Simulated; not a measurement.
# Te2Sm2, PBE +U: a self-consistent calculation at fixed positions

Program: an electronic-structure code (development build), plane waves with its own PAW datasets. The cell matches entry 1541234 of the Crystallography Open Database, at 0.971 times its volume per atom.

## Input

Lengths are in Å, energies in eV and positions fractional. Keys for the starting density, mixing and convergence are left out.

```yaml
crystal:
  lattice:
    - [0.0, 6.51496675, 6.51496675]
    - [3.25748337, 0.0, 3.25748337]
    - [3.25748337, 3.25748337, 0.0]
  atoms:
    - { symbol: Te, position: [0.25, 0.5, 0.5] }
    - { symbol: Te, position: [0.75, 0.5, 0.5] }
    - { symbol: Sm, position: [0.0, 0.0, 0.0] }
    - { symbol: Sm, position: [0.5, 0.0, 0.0] }
kpoints:
  mp_grid: { grid: [3, 5, 5], shift: [0.0, 0.0, 0.0] }
magnetization:
  spin_polarized: true
scf:
  occupations: { method: cold, width: 0.0206 }
hamiltonian:
  pseudopotentials: { kind: paw }
  xc: pbe
  hubbard:
    projectors: all-electron-ortho-atomic
    sites: [{ species: Sm, l: f, u_eff: 7.09 }]
basis:
  ecutwfc: 420
```

## Result

- Free energy: -30454.6876 eV per cell, -7613.6719 eV per atom (its zero depends on the PAW datasets)
- Energy extrapolated to zero smearing: -30454.6876 eV per cell
- Valence electrons: 64
- k-points at the start of the run: 38 (the crystal's symmetry wasn't imposed)
- Spin: collinear
- Total spin moment of the cell: about 0.0 μB

Electrons near each atom are the smooth valence density's integral over a sphere (radii in Å: Te 1.40, Sm 1.40). The spheres may overlap, only waves up to 11 Å⁻¹ are summed, and the values aren't ionic charges. The spin moments are the program's own, from other spheres that don't overlap.

| Atom | Electrons | Spin moment, μB |
|---|---|---|
| Te 1 | 14.27 | 0.00 |
| Te 2 | 14.27 | 0.00 |
| Sm 3 | 13.81 | 5.93 |
| Sm 4 | 13.81 | -5.93 |

Long-wave Fourier components of the smooth valence density, as its integral over the cell times exp(-iG·r), in electrons:

| h k l | d, Å | Re | Im |
|---|---|---|---|
| 2 0 0 | 3.761 | -1.30 | 0.00 |
| 2 1 1 | 3.761 | -1.30 | 0.00 |
| 0 0 1 | 3.761 | -1.29 | 0.00 |
| 0 1 0 | 3.761 | -1.29 | 0.00 |
| 2 0 1 | 3.257 | 39.3 | 0.00 |
| 2 1 0 | 3.257 | 39.3 | 0.00 |
| 0 1 1 | 3.257 | 39.3 | 0.00 |
| 4 1 1 | 2.303 | 27.5 | 0.00 |
| 2 0 -1 | 2.303 | 27.4 | 0.00 |
| 2 -1 0 | 2.303 | 27.4 | 0.00 |
| 0 1 -1 | 2.303 | 27.4 | 0.00 |
| 2 1 2 | 2.303 | 27.4 | 0.00 |
| 2 2 1 | 2.303 | 27.4 | 0.00 |
| 4 0 1 | 1.964 | -1.20 | 0.00 |

A later search on this cell and these settings reached a lower state, so the state above isn't the ground state. An open f shell has many self-consistent states, and a run often ends in a higher one.
